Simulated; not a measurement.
# Zr8O16, PBE +U: a self-consistent calculation at fixed positions

Program: an electronic-structure code (development build), plane waves with its own PAW datasets. The cell is a crystal's, with a point defect. It was generated, and needn't be a real material.

## Input

Lengths are in Å, energies in eV and positions fractional. Keys for the starting density, mixing and convergence are left out.

```yaml
crystal:
  lattice:
    - [0.0, 5.09937385, 5.09937385]
    - [5.09937385, 0.0, 5.09937385]
    - [5.09937385, 5.09937385, 0.0]
  atoms:
    - { symbol: Zr, position: [0.006285806, 0.006285806, 0.006285806] }
    - { symbol: Zr, position: [0.006285806, 0.006285806, 0.481142583] }
    - { symbol: Zr, position: [0.006285806, 0.481142583, 0.006285806] }
    - { symbol: Zr, position: [0.0, 0.5, 0.5] }
    - { symbol: Zr, position: [0.481142583, 0.006285806, 0.006285806] }
    - { symbol: Zr, position: [0.5, 0.0, 0.5] }
    - { symbol: Zr, position: [0.5, 0.5, 0.0] }
    - { symbol: Zr, position: [0.5, 0.5, 0.5] }
    - { symbol: O, position: [0.125, 0.125, 0.125] }
    - { symbol: O, position: [0.125, 0.125, 0.625] }
    - { symbol: O, position: [0.125, 0.625, 0.125] }
    - { symbol: O, position: [0.125, 0.625, 0.625] }
    - { symbol: O, position: [0.625, 0.125, 0.125] }
    - { symbol: O, position: [0.625, 0.125, 0.625] }
    - { symbol: O, position: [0.625, 0.625, 0.125] }
    - { symbol: O, position: [0.625, 0.625, 0.625] }
    - { symbol: O, position: [0.375, 0.375, 0.375] }
    - { symbol: O, position: [0.375, 0.375, 0.875] }
    - { symbol: O, position: [0.375, 0.875, 0.375] }
    - { symbol: O, position: [0.375, 0.875, 0.875] }
    - { symbol: O, position: [0.875, 0.375, 0.375] }
    - { symbol: O, position: [0.875, 0.375, 0.875] }
    - { symbol: O, position: [0.875, 0.875, 0.375] }
    - { symbol: O, position: [0.875, 0.875, 0.875], spin: 1.0 }
kpoints:
  mp_grid: { grid: [3, 3, 3], shift: [0.0, 0.0, 0.0] }
magnetization:
  spin_polarized: true
scf:
  occupations: { method: fermi_dirac, width: 0.0107 }
hamiltonian:
  pseudopotentials: { kind: paw }
  xc: pbe
  hubbard:
    projectors: all-electron-ortho-atomic
    sites: [{ species: O, l: p, u_eff: 6.55 }]
basis:
  ecutwfc: 420
total_charge: 1
```

## Result

- Free energy: -42559.3205 eV per cell, -1773.3050 eV per atom (its zero depends on the PAW datasets)
- Energy extrapolated to zero smearing: -42559.3205 eV per cell
- Valence electrons: 191
- k-points at the start of the run: 14 (the crystal's symmetry wasn't imposed)
- Spin: collinear
- Total spin moment of the cell: about 1.0 μB

Electrons near each atom are the smooth valence density's integral over a sphere (radii in Å: Zr 1.40, O 0.95). The spheres may overlap, only waves up to 11 Å⁻¹ are summed, and the values aren't ionic charges. The spin moments are the program's own, from other spheres that don't overlap.

| Atom | Electrons | Spin moment, μB |
|---|---|---|
| Zr 1 | 10.00 | 0.00 |
| Zr 2 | 10.00 | 0.00 |
| Zr 3 | 10.00 | 0.00 |
| Zr 4 | 9.95 | 0.00 |
| Zr 5 | 10.00 | 0.00 |
| Zr 6 | 9.95 | 0.00 |
| Zr 7 | 9.95 | 0.00 |
| Zr 8 | 9.95 | 0.00 |
| O 9 | 5.98 | 0.01 |
| O 10 | 5.86 | 0.00 |
| O 11 | 5.86 | 0.00 |
| O 12 | 5.84 | 0.08 |
| O 13 | 5.84 | 0.08 |
| O 14 | 5.86 | 0.00 |
| O 15 | 5.86 | 0.00 |
| O 16 | 5.87 | 0.00 |
| O 17 | 5.87 | 0.01 |
| O 18 | 5.89 | 0.00 |
| O 19 | 5.89 | 0.00 |
| O 20 | 5.89 | 0.00 |
| O 21 | 5.89 | 0.00 |
| O 22 | 5.89 | 0.00 |
| O 23 | 5.89 | 0.00 |
| O 24 | 5.58 | 0.78 |

Long-wave Fourier components of the smooth valence density, as its integral over the cell times exp(-iG·r), in electrons:

| h k l | d, Å | Re | Im |
|---|---|---|---|
| 0 0 1 | 5.888 | -0.14 | -2.28 |
| 0 1 0 | 5.888 | -0.14 | -2.28 |
| 1 0 0 | 5.888 | -0.14 | -2.28 |
| 1 1 1 | 5.888 | 0.14 | -2.28 |
| 0 1 1 | 5.099 | 0.00 | -2.77 |
| 1 0 1 | 5.099 | 0.00 | -2.91 |
| 1 1 0 | 5.099 | 0.00 | -2.91 |
| 0 1 -1 | 3.606 | -0.21 | 0.00 |
| 1 0 -1 | 3.606 | -0.04 | 0.00 |
| 1 1 2 | 3.606 | 0.04 | 0.00 |
| 1 2 1 | 3.606 | 0.04 | 0.00 |
| 1 -1 0 | 3.606 | -0.04 | 0.00 |
| 2 1 1 | 3.606 | 0.21 | 0.00 |
| 0 1 2 | 3.075 | -0.06 | -0.56 |

This state isn't known to be the ground state.
